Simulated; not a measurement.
# FeSi2, a composed functional: a self-consistent calculation at fixed positions

Program: an electronic-structure code (development build), plane waves with its own PAW datasets. The cell matches entry 5910046 of the Crystallography Open Database, at 0.979 times its volume per atom.

## Input

Lengths are in Å, energies in eV and positions fractional. Keys for the starting density, mixing and convergence are left out.

```yaml
crystal:
  lattice:
    - [2.67101969, 0.0, 0.0]
    - [0.0, 2.67101969, 0.0]
    - [0.0, 0.0, 5.04415614]
  atoms:
    - { symbol: Fe, position: [0.0, 0.0, 0.0], spin: 4.0 }
    - { symbol: Si, position: [0.5, 0.5, 0.27] }
    - { symbol: Si, position: [0.5, 0.5, 0.73] }
kpoints:
  mp_grid: { grid: [7, 7, 4], shift: [0, 0, 0] }
magnetization:
  spin_polarized: true
scf:
  occupations: { method: fermi_dirac, width: 0.0851 }
hamiltonian:
  pseudopotentials: { kind: paw }
  xc:
    exchange: pbe
    correlation: pbe
    exx: { coeff: 0.426, omega: 0.282 }
basis:
  ecutwfc: 420
```

## Result

- Free energy: -5751.1415 eV per cell, -1917.0472 eV per atom (its zero depends on the PAW datasets)
- Energy extrapolated to zero smearing: -5751.1348 eV per cell
- Valence electrons: 24
- k-points at the start of the run: 30
- Spin: collinear
- Total spin moment of the cell: about 1.8 μB

Electrons near each atom are the smooth valence density's integral over a sphere (radii in Å: Fe 1.40, Si 1.40). The spheres may overlap, only waves up to 11 Å⁻¹ are summed, and the values aren't ionic charges. The spin moments are the program's own, from other spheres that don't overlap.

| Atom | Electrons | Spin moment, μB |
|---|---|---|
| Fe 1 | 16.84 | 2.12 |
| Si 2 | 3.97 | -0.08 |
| Si 3 | 3.97 | -0.08 |

Long-wave Fourier components of the smooth valence density, as its integral over the cell times exp(-iG·r), in electrons:

| h k l | d, Å | Re | Im |
|---|---|---|---|
| 0 0 1 | 5.044 | 13.4 | 0.00 |
| 0 1 0 | 2.671 | 9.28 | 0.00 |
| 1 0 0 | 2.671 | 9.28 | 0.00 |
| 0 0 2 | 2.522 | 9.26 | 0.00 |
| 0 1 1 | 2.361 | 9.89 | 0.00 |
| 0 1 -1 | 2.361 | 9.89 | 0.00 |
| 1 0 1 | 2.361 | 9.89 | 0.00 |
| 1 0 -1 | 2.361 | 9.89 | 0.00 |
| 1 1 0 | 1.889 | 7.80 | 0.00 |
| 1 -1 0 | 1.889 | 7.80 | 0.00 |
| 0 1 2 | 1.834 | 7.37 | 0.00 |
| 0 1 -2 | 1.834 | 7.37 | 0.00 |
| 1 0 2 | 1.834 | 7.37 | 0.00 |
| 1 0 -2 | 1.834 | 7.37 | 0.00 |

This state isn't known to be the ground state.
